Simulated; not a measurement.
# Os2F2O2, r2SCAN with spin-orbit coupling: a self-consistent calculation at fixed positions

Program: an electronic-structure code (development build), plane waves with its own PAW datasets. The cell is a known structure type with other elements put in, at an estimated volume. It was generated, and needn't be a real material.

## Input

Lengths are in Å, energies in eV and positions fractional. Keys for the starting density, mixing and convergence are left out.

```yaml
crystal:
  lattice:
    - [3.479641, 0.0, 0.0]
    - [0.0, 3.479641, 0.0]
    - [0.0, 0.0, 4.965987]
  atoms:
    - { symbol: Os, position: [0.5, 0.0, 0.7849], spin: 2, spin_axis: [0.0, 0.0, 1.0] }
    - { symbol: Os, position: [0.0, 0.5, 0.2151], spin: -2, spin_axis: [0.0, 0.0, 1.0] }
    - { symbol: F, position: [0.0, 0.0, 0.5] }
    - { symbol: F, position: [0.5, 0.5, 0.5] }
    - { symbol: O, position: [0.0, 0.0, 0.0] }
    - { symbol: O, position: [0.5, 0.5, 0.0] }
kpoints:
  mp_grid: { grid: [5, 5, 4], shift: [0.0, 0.0, 0.0] }
magnetization:
  noncollinear: true
  spin_orbit: true
scf:
  occupations: { method: fermi_dirac }
hamiltonian:
  pseudopotentials: { kind: paw_fr }
  xc: r2scan
basis:
  ecutwfc: 500
```

## Result

- Free energy: -25494.4772 eV per cell, -4249.0795 eV per atom (its zero depends on the PAW datasets)
- Energy extrapolated to zero smearing: -25494.4301 eV per cell
- Valence electrons: 58
- k-points at the start of the run: 19
- Spin: spinor wavefunctions
- Total spin moment of the cell: about (0.0, 0.0, 0.0) μB

Electrons near each atom are the smooth valence density's integral over a sphere (radii in Å: Os 1.40, F 0.96, O 0.95). The spheres may overlap, only waves up to 11 Å⁻¹ are summed, and the values aren't ionic charges. The spin moments are the program's own, under a smooth weight round each atom that overlaps its neighbours', so an atom can show some of a neighbour's spin and they needn't add up to the total.

| Atom | Electrons | Spin moment (x, y, z), μB |
|---|---|---|
| Os 1 | 15.04 | 0.00, 0.00, 0.43 |
| Os 2 | 15.04 | 0.00, 0.00, -0.43 |
| F 3 | 6.78 | 0.00, 0.00, 0.00 |
| F 4 | 6.78 | 0.00, 0.00, 0.00 |
| O 5 | 5.85 | 0.00, 0.00, 0.00 |
| O 6 | 5.85 | 0.00, 0.00, 0.00 |

Long-wave Fourier components of the smooth valence density, as its integral over the cell times exp(-iG·r), in electrons:

| h k l | d, Å | Re | Im |
|---|---|---|---|
| 0 0 1 | 4.966 | 3.59 | 0.00 |
| 0 1 1 | 2.850 | 0.00 | 16.7 |
| 0 1 -1 | 2.850 | 0.00 | -16.7 |
| 1 0 1 | 2.850 | 0.00 | -16.7 |
| 1 0 -1 | 2.850 | 0.00 | 16.7 |
| 0 0 2 | 2.483 | 4.18 | 0.00 |
| 1 1 0 | 2.461 | 2.61 | 0.00 |
| 1 -1 0 | 2.461 | 2.61 | 0.00 |
| 1 1 1 | 2.205 | -4.69 | 0.00 |
| 1 1 -1 | 2.205 | -4.69 | 0.00 |
| 1 -1 1 | 2.205 | -4.69 | 0.00 |
| 1 -1 -1 | 2.205 | -4.69 | 0.00 |
| 0 1 2 | 2.021 | 0.00 | 4.55 |
| 0 1 -2 | 2.021 | 0.00 | -4.55 |

This state isn't known to be the ground state.
